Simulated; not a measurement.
# V8Sr4, r2SCAN: a self-consistent calculation at fixed positions

Program: an electronic-structure code (development build), plane waves with its own PAW datasets. The cell is a known structure type with other elements put in, at an estimated volume. It was generated, and needn't be a real material.

## Input

Lengths are in Å, energies in eV and positions fractional. Keys for the starting density, mixing and convergence are left out.

```yaml
crystal:
  lattice:
    - [7.256462, 0.0, 0.0]
    - [0.0, 4.453023, 0.0]
    - [0.0, 0.0, 8.395359]
  atoms:
    - { symbol: V, position: [0.043, 0.25, 0.174] }
    - { symbol: V, position: [0.457, 0.75, 0.674] }
    - { symbol: V, position: [0.543, 0.25, 0.326] }
    - { symbol: V, position: [0.957, 0.75, 0.826] }
    - { symbol: Sr, position: [0.26029, 0.25, 0.88863] }
    - { symbol: Sr, position: [0.23971, 0.75, 0.38863] }
    - { symbol: Sr, position: [0.76029, 0.25, 0.61137] }
    - { symbol: Sr, position: [0.73971, 0.75, 0.11137] }
    - { symbol: V, position: [0.646, 0.25, 0.9135] }
    - { symbol: V, position: [0.854, 0.75, 0.4135] }
    - { symbol: V, position: [0.146, 0.25, 0.5865] }
    - { symbol: V, position: [0.354, 0.75, 0.0865] }
kpoints:
  mp_grid: { grid: [3, 4, 2], shift: [0.0, 0.0, 0.0] }
magnetization:
  spin_polarized: false
scf:
  occupations: { method: methfessel_paxton, width: 0.0341 }
  lower_state_search: "off"
hamiltonian:
  pseudopotentials: { kind: paw }
  xc: r2scan
basis:
  ecutwfc: 500
```

## Result

- Free energy: -37532.0511 eV per cell, -3127.6709 eV per atom (its zero depends on the PAW datasets)
- Energy extrapolated to zero smearing: -37532.0507 eV per cell
- Valence electrons: 144
- k-points at the start of the run: 12
- Spin: not polarised

Electrons near each atom are the smooth valence density's integral over a sphere (radii in Å: V 1.40, Sr 1.40). The spheres may overlap, only waves up to 11 Å⁻¹ are summed, and the values aren't ionic charges.

| Atom | Electrons |
|---|---|
| V 1 | 11.67 |
| V 2 | 11.67 |
| V 3 | 11.67 |
| V 4 | 11.67 |
| Sr 5 | 8.37 |
| Sr 6 | 8.37 |
| Sr 7 | 8.37 |
| Sr 8 | 8.37 |
| V 9 | 11.87 |
| V 10 | 11.87 |
| V 11 | 11.87 |
| V 12 | 11.87 |

Long-wave Fourier components of the smooth valence density, as its integral over the cell times exp(-iG·r), in electrons:

| h k l | d, Å | Re | Im |
|---|---|---|---|
| 1 0 1 | 5.490 | -5.01 | 0.00 |
| 1 0 -1 | 5.490 | -5.01 | 0.00 |
| 0 0 2 | 4.198 | -0.35 | 0.00 |
| 0 1 1 | 3.934 | 1.14 | 0.00 |
| 0 1 -1 | 3.934 | -1.14 | 0.00 |
| 1 0 2 | 3.634 | -12.4 | 0.00 |
| 1 0 -2 | 3.634 | 12.4 | 0.00 |
| 2 0 0 | 3.628 | -0.16 | 0.00 |
| 1 1 1 | 3.458 | 3.96 | 0.00 |
| 1 1 -1 | 3.458 | 3.96 | 0.00 |
| 1 -1 1 | 3.458 | -3.96 | 0.00 |
| 1 -1 -1 | 3.458 | -3.96 | 0.00 |
| 2 0 1 | 3.330 | -0.18 | 0.00 |
| 2 0 -1 | 3.330 | 0.18 | 0.00 |

This state isn't known to be the ground state.
